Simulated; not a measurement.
# LaSe, PBEsol with spin-orbit coupling: a self-consistent calculation at fixed positions

Program: an electronic-structure code (development build), plane waves with its own PAW datasets. The cell is a known structure type with other elements put in, then strained and with its atoms displaced. It was generated, and needn't be a real material.

## Input

Lengths are in Å, energies in eV and positions fractional. Keys for the starting density, mixing and convergence are left out.

```yaml
crystal:
  lattice:
    - [0.007939, 3.096657, 2.998016]
    - [3.05009, 0.023439, 2.982515]
    - [3.067719, 3.098786, 0.00581]
  atoms:
    - { symbol: La, position: [0.040652, 0.966668, 0.009928] }
    - { symbol: Se, position: [0.560727, 0.491529, 0.465979] }
kpoints:
  mp_grid: { grid: [5, 5, 5], shift: [0.0, 0.0, 0.5] }
magnetization:
  noncollinear: true
  spin_orbit: true
scf:
  occupations: { method: cold, width: 0.1514 }
hamiltonian:
  pseudopotentials: { kind: paw_fr }
  xc: pbesol
basis:
  ecutwfc: 420
```

## Result

- Free energy: -11594.8082 eV per cell, -5797.4041 eV per atom (its zero depends on the PAW datasets)
- Energy extrapolated to zero smearing: -11594.8078 eV per cell
- Valence electrons: 27
- k-points at the start of the run: 63
- Spin: spinor wavefunctions, with every site's spin moment under 0.01 μB

Electrons near each atom are the smooth valence density's integral over a sphere (radii in Å: La 1.40, Se 1.40). The spheres may overlap, only waves up to 11 Å⁻¹ are summed, and the values aren't ionic charges.

| Atom | Electrons |
|---|---|
| La 1 | 8.23 |
| Se 2 | 15.16 |

Long-wave Fourier components of the smooth valence density, as its integral over the cell times exp(-iG·r), in electrons:

| h k l | d, Å | Re | Im |
|---|---|---|---|
| 1 1 1 | 3.526 | -6.86 | 0.82 |
| 0 0 1 | 3.518 | -6.63 | -2.88 |
| 1 0 0 | 3.515 | -6.21 | 3.19 |
| 0 1 0 | 3.491 | -7.01 | 0.42 |
| 1 0 1 | 3.086 | 14.9 | -3.17 |
| 0 1 1 | 3.055 | 14.7 | 3.51 |
| 1 1 0 | 2.987 | 14.2 | -3.69 |
| 1 1 2 | 2.180 | 10.3 | 0.52 |
| 1 -1 0 | 2.162 | 9.28 | -4.38 |
| 2 1 1 | 2.154 | 9.06 | -4.64 |
| 1 0 -1 | 2.139 | 8.64 | -5.01 |
| 0 1 -1 | 2.139 | 9.94 | -0.85 |
| 1 2 1 | 2.132 | 10.0 | -0.33 |
| 2 1 2 | 1.861 | -5.92 | 1.57 |

This state isn't known to be the ground state.
